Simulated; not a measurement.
# TaS2GeI2, PBE: a self-consistent calculation at fixed positions

Program: an electronic-structure code (development build), plane waves with its own PAW datasets. The cell is a stack of two films. It was generated, and needn't be a real material.

## Input

Lengths are in Å, energies in eV and positions fractional. Keys for the starting density, mixing and convergence are left out.

```yaml
crystal:
  lattice:
    - [3.71424, 0.130553, 0.006378]
    - [1.964935, 3.259939, 0.018061]
    - [0.030525, 0.082158, 17.388951]
  atoms:
    - { symbol: Ta, position: [0.902281, 0.416259, 0.054465] }
    - { symbol: S, position: [0.217389, 0.762499, 0.147096] }
    - { symbol: S, position: [0.710463, 0.201414, 0.451526] }
    - { symbol: Ge, position: [0.730076, 0.99137, 0.753953] }
    - { symbol: I, position: [0.041903, 0.368696, 0.8691] }
    - { symbol: I, position: [0.042445, 0.358962, 0.631562] }
kpoints:
  mp_grid: { grid: [6, 6, 1], shift: [0.5, 0.0, 0.0] }
magnetization:
  spin_polarized: false
scf:
  occupations: { method: fermi_dirac, width: 0.0131 }
  lower_state_search: "off"
hamiltonian:
  pseudopotentials: { kind: paw }
  xc: pbe
basis:
  ecutwfc: 420
```

## Result

- Free energy: -31053.1721 eV per cell, -5175.5287 eV per atom (its zero depends on the PAW datasets)
- Energy extrapolated to zero smearing: -31053.1679 eV per cell
- Valence electrons: 73
- k-points at the start of the run: 18
- Spin: not polarised

Electrons near each atom are the smooth valence density's integral over a sphere (radii in Å: Ta 1.40, S 1.32, Ge 1.40, I 1.40). The spheres may overlap, only waves up to 11 Å⁻¹ are summed, and the values aren't ionic charges.

| Atom | Electrons |
|---|---|
| Ta 1 | 10.67 |
| S 2 | 5.16 |
| S 3 | 4.70 |
| Ge 4 | 12.57 |
| I 5 | 15.09 |
| I 6 | 15.02 |

Long-wave Fourier components of the smooth valence density, as its integral over the cell times exp(-iG·r), in electrons:

| h k l | d, Å | Re | Im |
|---|---|---|---|
| 0 0 1 | 17.388 | 10.2 | 27.5 |
| 0 0 2 | 8.694 | -3.55 | -8.83 |
| 0 0 3 | 5.796 | -2.71 | -8.79 |
| 0 0 4 | 4.347 | -14.6 | -3.92 |
| 0 0 5 | 3.478 | -0.69 | -15.9 |
| 1 1 0 | 3.306 | -17.4 | -6.69 |
| 1 1 1 | 3.252 | -6.10 | -23.6 |
| 1 1 -1 | 3.243 | -1.16 | 10.4 |
| 0 1 0 | 3.189 | -8.81 | -18.8 |
| 0 1 1 | 3.142 | 5.21 | 2.46 |
| 0 1 -1 | 3.131 | -17.5 | -0.08 |
| 1 0 0 | 3.114 | 24.1 | 8.05 |
| 1 1 2 | 3.098 | -3.15 | -12.2 |
| 1 1 -2 | 3.082 | 7.34 | -12.2 |

This state isn't known to be the ground state.
